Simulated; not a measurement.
# NAuCa3, r2SCANh: a self-consistent calculation at fixed positions

Program: an electronic-structure code (development build), plane waves with its own PAW datasets. The cell is strained, with displaced atoms. It was generated, and needn't be a real material.

## Input

Lengths are in Å, energies in eV and positions fractional. Keys for the starting density, mixing and convergence are left out.

```yaml
crystal:
  lattice:
    - [5.080465, -0.05157, -0.027132]
    - [-0.05157, 4.928211, 0.035006]
    - [-0.027132, 0.035006, 4.824467]
  atoms:
    - { symbol: "N", position: [0.491584, 0.52776, 0.455244] }
    - { symbol: Au, position: [0.983073, 0.025708, 0.01347] }
    - { symbol: Ca, position: [0.945292, 0.50588, 0.481666] }
    - { symbol: Ca, position: [0.517048, 0.006617, 0.480181] }
    - { symbol: Ca, position: [0.45133, 0.466719, 0.986577] }
kpoints:
  mp_grid: { grid: [2, 2, 2], shift: [0, 0, 0] }
magnetization:
  spin_polarized: false
scf:
  occupations: { method: fermi_dirac }
hamiltonian:
  pseudopotentials: { kind: paw }
  xc: r2scanh
basis:
  ecutwfc: 500
```

## Result

The hybrid ran on the mesh above. Its free energy and density were then corrected to a 4×4×4 mesh, by adding the change that an r2SCAN run showed between the two meshes.

- Free energy: -19015.4370 eV per cell, -3803.0874 eV per atom (its zero depends on the PAW datasets)
- Valence electrons: 54
- k-points at the start of the run: 8
- Spin: not polarised

Electrons near each atom are the smooth valence density's integral over a sphere (radii in Å: N 1.02, Au 1.40, Ca 1.40). The spheres may overlap, only waves up to 11 Å⁻¹ are summed, and the values aren't ionic charges.

| Atom | Electrons |
|---|---|
| N 1 | 4.78 |
| Au 2 | 17.78 |
| Ca 3 | 8.47 |
| Ca 4 | 8.47 |
| Ca 5 | 8.50 |

Long-wave Fourier components of the smooth valence density, as the integral over the cell of the density times exp(-iG·r), in electrons:

| h k l | d, Å | Re | Im |
|---|---|---|---|
| 1 0 0 | 5.079 | 3.44 | 2.57 |
| 0 1 0 | 4.927 | 3.60 | -3.37 |
| 0 0 1 | 4.824 | 3.70 | -3.83 |
| 1 -1 0 | 3.573 | 11.1 | 3.18 |
| 1 0 -1 | 3.517 | 10.9 | -2.65 |
| 1 1 0 | 3.501 | 10.6 | 0.85 |
| 1 0 1 | 3.479 | 11.9 | -3.43 |
| 0 1 1 | 3.472 | 10.8 | -4.64 |
| 0 1 -1 | 3.423 | 10.5 | -3.48 |
| 1 -1 -1 | 2.896 | 23.1 | 4.59 |
| 1 -1 1 | 2.847 | 23.3 | 4.23 |
| 1 1 1 | 2.837 | 22.2 | 2.97 |
| 1 1 -1 | 2.830 | 23.2 | 3.45 |
| 2 0 0 | 2.540 | 25.1 | 7.15 |

This state isn't known to be the ground state.
